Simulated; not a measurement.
# Hf4Ga4Pd4, PBE: a self-consistent calculation at fixed positions

Program: an electronic-structure code (development build), plane waves with its own PAW datasets. The cell is a known structure type with other elements put in, then strained and with its atoms displaced. It was generated, and needn't be a real material.

## Input

Lengths are in Å, energies in eV and positions fractional. Keys for the starting density, mixing and convergence are left out.

```yaml
crystal:
  lattice:
    - [6.649779, 0.072207, 0.036162]
    - [0.042577, 3.974926, 0.06554]
    - [0.041639, 0.127983, 7.658457]
  atoms:
    - { symbol: Hf, position: [0.011596, 0.289367, 0.200827] }
    - { symbol: Hf, position: [0.485016, 0.75378, 0.676411] }
    - { symbol: Hf, position: [0.531642, 0.239701, 0.309025] }
    - { symbol: Hf, position: [0.9711, 0.754859, 0.826106] }
    - { symbol: Ga, position: [0.776152, 0.246086, 0.634287] }
    - { symbol: Ga, position: [0.70281, 0.729205, 0.141895] }
    - { symbol: Ga, position: [0.264703, 0.230319, 0.877978] }
    - { symbol: Ga, position: [0.247306, 0.744855, 0.382678] }
    - { symbol: Pd, position: [0.140331, 0.269429, 0.54099] }
    - { symbol: Pd, position: [0.352308, 0.686021, 0.051868] }
    - { symbol: Pd, position: [0.640771, 0.227824, 0.953544] }
    - { symbol: Pd, position: [0.844248, 0.744656, 0.445302] }
kpoints:
  mp_grid: { grid: [3, 5, 3], shift: [0.0, 0.0, 0.5] }
magnetization:
  spin_polarized: false
scf:
  occupations: { method: fermi_dirac }
  lower_state_search: "off"
hamiltonian:
  pseudopotentials: { kind: paw }
  xc: pbe
basis:
  ecutwfc: 420
```

## Result

- Free energy: -105915.7459 eV per cell, -8826.3122 eV per atom (its zero depends on the PAW datasets)
- Energy extrapolated to zero smearing: -105915.5804 eV per cell
- Valence electrons: 228
- k-points at the start of the run: 23
- Spin: not polarised

Electrons near each atom are the smooth valence density's integral over a sphere (radii in Å: Hf 1.40, Ga 1.40, Pd 1.40). The spheres may overlap, only waves up to 11 Å⁻¹ are summed, and the values aren't ionic charges.

| Atom | Electrons |
|---|---|
| Hf 1 | 23.91 |
| Hf 2 | 23.85 |
| Hf 3 | 24.03 |
| Hf 4 | 23.84 |
| Ga 5 | 12.58 |
| Ga 6 | 12.73 |
| Ga 7 | 12.49 |
| Ga 8 | 12.58 |
| Pd 9 | 17.56 |
| Pd 10 | 17.60 |
| Pd 11 | 17.57 |
| Pd 12 | 17.58 |

Long-wave Fourier components of the smooth valence density, as its integral over the cell times exp(-iG·r), in electrons:

| h k l | d, Å | Re | Im |
|---|---|---|---|
| 0 0 1 | 7.655 | -1.82 | -4.50 |
| 1 0 0 | 6.648 | -2.98 | 4.88 |
| 1 0 1 | 5.045 | -4.05 | 1.20 |
| 1 0 -1 | 4.994 | -6.23 | -2.12 |
| 0 1 0 | 3.973 | -8.40 | -0.29 |
| 0 0 2 | 3.828 | -11.6 | 3.73 |
| 0 1 1 | 3.575 | -28.7 | 7.62 |
| 0 1 -1 | 3.479 | 22.7 | -9.26 |
| 1 1 0 | 3.443 | -4.70 | 1.67 |
| 1 -1 0 | 3.379 | -4.77 | 8.30 |
| 1 0 2 | 3.332 | 6.51 | 0.66 |
| 2 0 0 | 3.324 | 21.4 | -1.64 |
| 1 0 -2 | 3.302 | -8.39 | -14.9 |
| 1 1 1 | 3.180 | 8.57 | 10.6 |

This state isn't known to be the ground state.
